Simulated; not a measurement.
# ZrRh3, a composed functional with spin-orbit coupling: a self-consistent calculation at fixed positions

Program: an electronic-structure code (development build), plane waves with its own PAW datasets. The cell is strained, with displaced atoms. It was generated, and needn't be a real material.

## Input

Lengths are in Å, energies in eV and positions fractional. Keys for the starting density, mixing and convergence are left out.

```yaml
crystal:
  lattice:
    - [3.903156, 0.008717, 0.042421]
    - [0.008717, 3.914026, -0.004808]
    - [0.042421, -0.004808, 3.90887]
  atoms:
    - { symbol: Zr, position: [0.973659, 0.988988, 0.010451] }
    - { symbol: Rh, position: [0.998511, 0.479502, 0.436137] }
    - { symbol: Rh, position: [0.476062, 0.999134, 0.506994] }
    - { symbol: Rh, position: [0.456892, 0.47863, 0.96908] }
kpoints:
  mp_grid: { grid: [3, 3, 3], shift: [0, 0, 0] }
magnetization:
  noncollinear: true
  spin_orbit: true
scf:
  occupations: { method: cold, width: 0.0249 }
hamiltonian:
  pseudopotentials: { kind: paw_fr }
  xc:
    exchange: pbe
    correlation: pbe
    exx: [{ coeff: 0.262, omega: 0.966 }, { coeff: 0.034 }]
basis:
  ecutwfc: 420
```

## Result

The hybrid ran on the mesh above. Its free energy and density were then corrected to a 5×5×5 mesh, by adding the change that a PBE run showed between the two meshes.

- Free energy: -23399.4988 eV per cell, -5849.8747 eV per atom (its zero depends on the PAW datasets)
- Valence electrons: 63
- k-points at the start of the run: 14
- Spin: spinor wavefunctions, with every site's spin moment under 0.01 μB

Electrons near each atom are the smooth valence density's integral over a sphere (radii in Å: Zr 1.40, Rh 1.40). The spheres may overlap, only waves up to 11 Å⁻¹ are summed, and the values aren't ionic charges.

| Atom | Electrons |
|---|---|
| Zr 1 | 10.34 |
| Rh 2 | 16.55 |
| Rh 3 | 16.50 |
| Rh 4 | 16.52 |

Long-wave Fourier components of the smooth valence density, as its integral over the cell times exp(-iG·r), in electrons:

| h k l | d, Å | Re | Im |
|---|---|---|---|
| 0 1 0 | 3.914 | -4.97 | -2.78 |
| 0 0 1 | 3.908 | -4.40 | -2.50 |
| 1 0 0 | 3.902 | -4.66 | -3.97 |
| 1 0 1 | 2.792 | -2.81 | -6.97 |
| 1 1 0 | 2.770 | -5.38 | 2.25 |
| 0 1 -1 | 2.769 | -5.02 | -1.88 |
| 0 1 1 | 2.762 | -5.47 | 2.22 |
| 1 -1 0 | 2.757 | -4.57 | 1.62 |
| 1 0 -1 | 2.732 | -4.14 | 6.13 |
| 1 1 1 | 2.275 | 25.2 | 10.2 |
| 1 -1 1 | 2.271 | 27.0 | 5.72 |
| 1 1 -1 | 2.245 | 26.6 | 2.30 |
| 1 -1 -1 | 2.235 | 26.0 | -2.25 |
| 0 2 0 | 1.957 | 21.8 | 3.82 |

This state isn't known to be the ground state.
